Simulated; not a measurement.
# Pd2Cu2Se10Cs2, LDA: a self-consistent calculation at fixed positions

Program: an electronic-structure code (development build), plane waves with its own PAW datasets. The cell is a known structure type with other elements put in, then strained and with its atoms displaced. It was generated, and needn't be a real material.

## Input

Lengths are in Å, energies in eV and positions fractional. Keys for the starting density, mixing and convergence are left out.

```yaml
crystal:
  lattice:
    - [6.294397, -0.074929, -0.096992]
    - [-0.08708, 7.113749, 0.214821]
    - [-2.061684, 0.28268, 8.975054]
  atoms:
    - { symbol: Pd, position: [0.497364, 0.998105, 0.505251] }
    - { symbol: Pd, position: [0.49087, 0.494363, 0.495065] }
    - { symbol: Cu, position: [0.116108, 0.24464, 0.615886] }
    - { symbol: Cu, position: [0.887299, 0.759754, 0.393056] }
    - { symbol: Se, position: [0.733397, 0.257171, 0.649277] }
    - { symbol: Se, position: [0.29204, 0.778689, 0.366726] }
    - { symbol: Se, position: [0.718301, 0.25073, 0.904968] }
    - { symbol: Se, position: [0.316621, 0.752519, 0.106359] }
    - { symbol: Se, position: [0.05255, 0.749415, 0.657489] }
    - { symbol: Se, position: [0.957882, 0.263469, 0.340288] }
    - { symbol: Se, position: [0.310187, 0.973612, 0.704634] }
    - { symbol: Se, position: [0.70922, 0.492099, 0.291623] }
    - { symbol: Se, position: [0.685208, 0.012412, 0.277294] }
    - { symbol: Se, position: [0.308003, 0.507351, 0.708798] }
    - { symbol: Cs, position: [0.228512, 0.258897, 0.026835] }
    - { symbol: Cs, position: [0.75402, 0.74516, 0.962413] }
kpoints:
  mp_grid: { grid: [3, 3, 2], shift: [0.0, 0.0, 0.5] }
magnetization:
  spin_polarized: false
scf:
  occupations: { method: fermi_dirac }
  lower_state_search: "off"
hamiltonian:
  pseudopotentials: { kind: paw }
  xc: lda
basis:
  ecutwfc: 420
```

## Result

- Free energy: -91648.6374 eV per cell, -5728.0398 eV per atom (its zero depends on the PAW datasets)
- Energy extrapolated to zero smearing: -91648.6322 eV per cell
- Valence electrons: 252
- k-points at the start of the run: 9
- Spin: not polarised

Electrons near each atom are the smooth valence density's integral over a sphere (radii in Å: Pd 1.40, Cu 1.40, Se 1.40, Cs 1.40). The spheres may overlap, only waves up to 11 Å⁻¹ are summed, and the values aren't ionic charges.

| Atom | Electrons |
|---|---|
| Pd 1 | 17.46 |
| Pd 2 | 17.35 |
| Cu 3 | 18.75 |
| Cu 4 | 18.77 |
| Se 5 | 15.08 |
| Se 6 | 15.19 |
| Se 7 | 14.97 |
| Se 8 | 14.92 |
| Se 9 | 15.19 |
| Se 10 | 15.11 |
| Se 11 | 15.26 |
| Se 12 | 15.18 |
| Se 13 | 15.03 |
| Se 14 | 15.13 |
| Cs 15 | 6.72 |
| Cs 16 | 6.69 |

Long-wave Fourier components of the smooth valence density, as its integral over the cell times exp(-iG·r), in electrons:

| h k l | d, Å | Re | Im |
|---|---|---|---|
| 0 0 1 | 8.931 | -72.6 | 0.91 |
| 0 1 0 | 7.103 | 1.72 | 0.63 |
| 1 0 0 | 6.113 | -10.8 | -0.59 |
| 0 1 1 | 5.725 | 28.8 | -3.89 |
| 1 0 -1 | 5.719 | -34.4 | 2.37 |
| 0 1 -1 | 5.407 | -31.2 | -1.15 |
| 1 -1 0 | 4.656 | -32.8 | 2.68 |
| 1 1 0 | 4.611 | 27.5 | -8.36 |
| 1 0 1 | 4.563 | 29.9 | 7.03 |
| 1 -1 -1 | 4.560 | -15.7 | 4.15 |
| 0 0 2 | 4.465 | -9.82 | -2.50 |
| 1 1 -1 | 4.356 | 18.9 | -3.16 |
| 1 0 -2 | 4.101 | 33.8 | -4.03 |
| 0 1 2 | 3.884 | -10.5 | -0.71 |

This state isn't known to be the ground state.
